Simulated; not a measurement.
# SiCaO4Li2, PBE: a self-consistent calculation at fixed positions

Program: an electronic-structure code (development build), plane waves with its own PAW datasets. The cell is strained, with displaced atoms. It was generated, and needn't be a real material.

## Input

Lengths are in Å, energies in eV and positions fractional. Keys for the starting density, mixing and convergence are left out.

```yaml
crystal:
  lattice:
    - [-2.562424, 2.503595, 3.250306]
    - [2.469515, -2.535598, 3.202913]
    - [2.516342, 2.489515, -3.275209]
  atoms:
    - { symbol: Si, position: [0.989002, 0.971008, 0.985193] }
    - { symbol: Ca, position: [0.489175, 0.516092, 0.01396] }
    - { symbol: O, position: [0.30767, 0.311896, 0.370806] }
    - { symbol: O, position: [0.674186, 0.048291, 0.974458] }
    - { symbol: O, position: [0.936419, 0.918515, 0.591875] }
    - { symbol: O, position: [0.071304, 0.682069, 0.003971] }
    - { symbol: Li, position: [0.752406, 0.246108, 0.45655] }
    - { symbol: Li, position: [0.248567, 0.749147, 0.493208] }
kpoints:
  mp_grid: { grid: [5, 5, 5], shift: [0.0, 0.5, 0.0] }
magnetization:
  spin_polarized: false
scf:
  occupations: { method: fermi_dirac }
  lower_state_search: "off"
hamiltonian:
  pseudopotentials: { kind: paw }
  xc: pbe
basis:
  ecutwfc: 420
```

## Result

- Free energy: -5142.3225 eV per cell, -642.7903 eV per atom (its zero depends on the PAW datasets)
- Energy extrapolated to zero smearing: -5142.3225 eV per cell
- Valence electrons: 44
- k-points at the start of the run: 63
- Spin: not polarised

Electrons near each atom are the smooth valence density's integral over a sphere (radii in Å: Si 1.40, Ca 1.40, O 0.95, Li 1.40). The spheres may overlap, only waves up to 11 Å⁻¹ are summed, and the values aren't ionic charges.

| Atom | Electrons |
|---|---|
| Si 1 | 8.19 |
| Ca 2 | 8.64 |
| O 3 | 5.88 |
| O 4 | 5.90 |
| O 5 | 5.84 |
| O 6 | 5.97 |
| Li 7 | 3.54 |
| Li 8 | 3.93 |

Long-wave Fourier components of the smooth valence density, as the integral over the cell of the density times exp(-iG·r), in electrons:

| h k l | d, Å | Re | Im |
|---|---|---|---|
| 1 0 -1 | 4.000 | -0.53 | -0.48 |
| 0 1 -1 | 3.968 | 0.16 | -0.22 |
| 1 0 0 | 3.929 | 0.20 | -0.85 |
| 0 1 0 | 3.890 | 0.31 | 1.90 |
| 1 -1 0 | 3.560 | 6.25 | 0.92 |
| 0 0 1 | 3.494 | 5.97 | -1.30 |
| 1 1 -1 | 3.225 | 2.81 | 1.07 |
| 1 -1 1 | 2.496 | -3.47 | 0.27 |
| 1 -1 -1 | 2.492 | -3.26 | 2.18 |
| 2 0 -1 | 2.406 | 7.39 | -12.9 |
| 1 1 -2 | 2.404 | 9.51 | 13.5 |
| 0 2 -1 | 2.375 | 8.55 | -14.0 |
| 1 1 0 | 2.338 | 7.10 | 12.9 |
| 2 -1 -1 | 2.136 | -7.06 | -6.48 |

This state isn't known to be the ground state.
